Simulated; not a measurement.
# Ag2Be4, a composed functional: a self-consistent calculation at fixed positions

Program: an electronic-structure code (development build), plane waves with its own PAW datasets. The cell is a known structure type with other elements put in, at an estimated volume, with no exact symmetry. It was generated, and needn't be a real material.

## Input

Lengths are in Å, energies in eV and positions fractional. Keys for the starting density, mixing and convergence are left out.

```yaml
crystal:
  lattice:
    - [-0.02211619, 3.15665122, 3.19273627]
    - [3.16237997, -0.03809818, 3.20871826]
    - [3.22807396, 3.23832822, -0.10379319]
  atoms:
    - { symbol: Ag, position: [0.01282, 0.9986, 0.997516] }
    - { symbol: Ag, position: [0.256966, 0.23857, 0.246355] }
    - { symbol: Be, position: [0.621768, 0.633442, 0.6187] }
    - { symbol: Be, position: [0.133886, 0.621807, 0.614696] }
    - { symbol: Be, position: [0.626465, 0.622307, 0.125816] }
    - { symbol: Be, position: [0.631551, 0.122279, 0.615299] }
kpoints:
  mp_grid: { grid: [5, 5, 5], shift: [0.5, 0.5, 0.5] }
magnetization:
  spin_polarized: false
scf:
  occupations: { method: fermi_dirac }
  lower_state_search: "off"
hamiltonian:
  pseudopotentials: { kind: paw }
  xc: { exchange: pbe, correlation: lda }
basis:
  ecutwfc: 420
```

## Result

- Free energy: -15669.7732 eV per cell, -2611.6289 eV per atom (its zero depends on the PAW datasets)
- Energy extrapolated to zero smearing: -15669.7558 eV per cell
- Valence electrons: 46
- k-points at the start of the run: 63
- Spin: not polarised

Electrons near each atom are the smooth valence density's integral over a sphere (radii in Å: Ag 1.40, Be 1.31). The spheres may overlap, only waves up to 11 Å⁻¹ are summed, and the values aren't ionic charges.

| Atom | Electrons |
|---|---|
| Ag 1 | 18.31 |
| Ag 2 | 18.31 |
| Be 3 | 2.06 |
| Be 4 | 2.06 |
| Be 5 | 2.03 |
| Be 6 | 2.05 |

Long-wave Fourier components of the smooth valence density, as its integral over the cell times exp(-iG·r), in electrons:

| h k l | d, Å | Re | Im |
|---|---|---|---|
| 0 0 1 | 3.820 | 13.4 | -13.1 |
| 0 1 0 | 3.718 | 14.1 | -12.9 |
| 1 0 0 | 3.694 | 12.3 | -14.2 |
| 1 1 1 | 3.661 | 12.3 | 12.1 |
| 1 1 0 | 3.250 | 0.00 | -1.33 |
| 1 0 1 | 3.215 | 0.05 | -0.59 |
| 0 1 1 | 3.205 | 0.04 | -0.94 |
| 0 1 -1 | 2.329 | 20.2 | 0.39 |
| 1 0 -1 | 2.313 | 20.0 | -1.63 |
| 1 1 2 | 2.284 | 19.7 | 0.37 |
| 1 -1 0 | 2.255 | 19.4 | -1.95 |
| 1 2 1 | 2.252 | 19.4 | 0.74 |
| 2 1 1 | 2.245 | 19.3 | -1.24 |
| 1 1 -1 | 1.993 | 8.32 | -9.03 |

This state isn't known to be the ground state.
